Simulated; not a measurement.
# Sm4N4, PBE: a self-consistent calculation at fixed positions

Program: an electronic-structure code (development build), plane waves with its own PAW datasets. The cell is disordered. It was generated, and needn't be a real material.

## Input

Lengths are in Å, energies in eV and positions fractional. Keys for the starting density, mixing and convergence are left out.

```yaml
crystal:
  lattice:
    - [5.803795, -0.639977, -0.262058]
    - [-0.332034, 4.84089, 0.404819]
    - [1.039054, -0.63809, 4.673374]
  atoms:
    - { symbol: Sm, position: [0.906247, 0.296746, 0.244363] }
    - { symbol: Sm, position: [0.149896, 0.829144, 0.931982] }
    - { symbol: Sm, position: [0.658209, 0.515586, 0.808686] }
    - { symbol: Sm, position: [0.480873, 0.817553, 0.362887] }
    - { symbol: "N", position: [0.317512, 0.339755, 0.261098] }
    - { symbol: "N", position: [0.031404, 0.997057, 0.536468] }
    - { symbol: "N", position: [0.247676, 0.323598, 0.883157] }
    - { symbol: "N", position: [0.014096, 0.298906, 0.72452] }
kpoints:
  mp_grid: { grid: [3, 4, 4], shift: [0.0, 0.0, 0.5] }
magnetization:
  spin_polarized: false
scf:
  occupations: { method: fermi_dirac }
  lower_state_search: "off"
hamiltonian:
  pseudopotentials: { kind: paw }
  xc: pbe
basis:
  ecutwfc: 420
```

## Result

- Free energy: -34494.6449 eV per cell, -4311.8306 eV per atom (its zero depends on the PAW datasets)
- Energy extrapolated to zero smearing: -34493.5346 eV per cell
- Valence electrons: 84
- k-points at the start of the run: 24
- Spin: not polarised

Electrons near each atom are the smooth valence density's integral over a sphere (radii in Å: Sm 1.40, N 1.02). The spheres may overlap, only waves up to 11 Å⁻¹ are summed, and the values aren't ionic charges.

| Atom | Electrons |
|---|---|
| Sm 1 | 14.08 |
| Sm 2 | 13.98 |
| Sm 3 | 13.94 |
| Sm 4 | 13.91 |
| N 5 | 4.56 |
| N 6 | 4.66 |
| N 7 | 4.78 |
| N 8 | 4.79 |

Long-wave Fourier components of the smooth valence density, as the integral over the cell of the density times exp(-iG·r), in electrons:

| h k l | d, Å | Re | Im |
|---|---|---|---|
| 1 0 0 | 5.659 | 5.50 | -3.78 |
| 0 1 0 | 4.787 | -6.06 | -0.12 |
| 0 0 1 | 4.744 | 6.01 | -1.25 |
| 1 -1 0 | 4.009 | -1.33 | 3.30 |
| 1 0 1 | 3.999 | 6.52 | -2.79 |
| 0 1 -1 | 3.427 | -1.85 | 7.04 |
| 1 1 0 | 3.380 | 10.9 | -25.1 |
| 1 0 -1 | 3.356 | 6.08 | -7.41 |
| 1 -1 1 | 3.323 | 19.1 | -0.78 |
| 0 1 1 | 3.315 | -10.8 | -6.19 |
| 1 1 1 | 2.865 | 2.81 | 10.8 |
| 1 -1 -1 | 2.855 | -16.3 | -23.7 |
| 2 0 0 | 2.830 | 5.97 | -4.89 |
| 1 1 -1 | 2.652 | 7.66 | -0.71 |

This state isn't known to be the ground state. Spin polarisation was switched off, and a magnetic state may lie much lower.
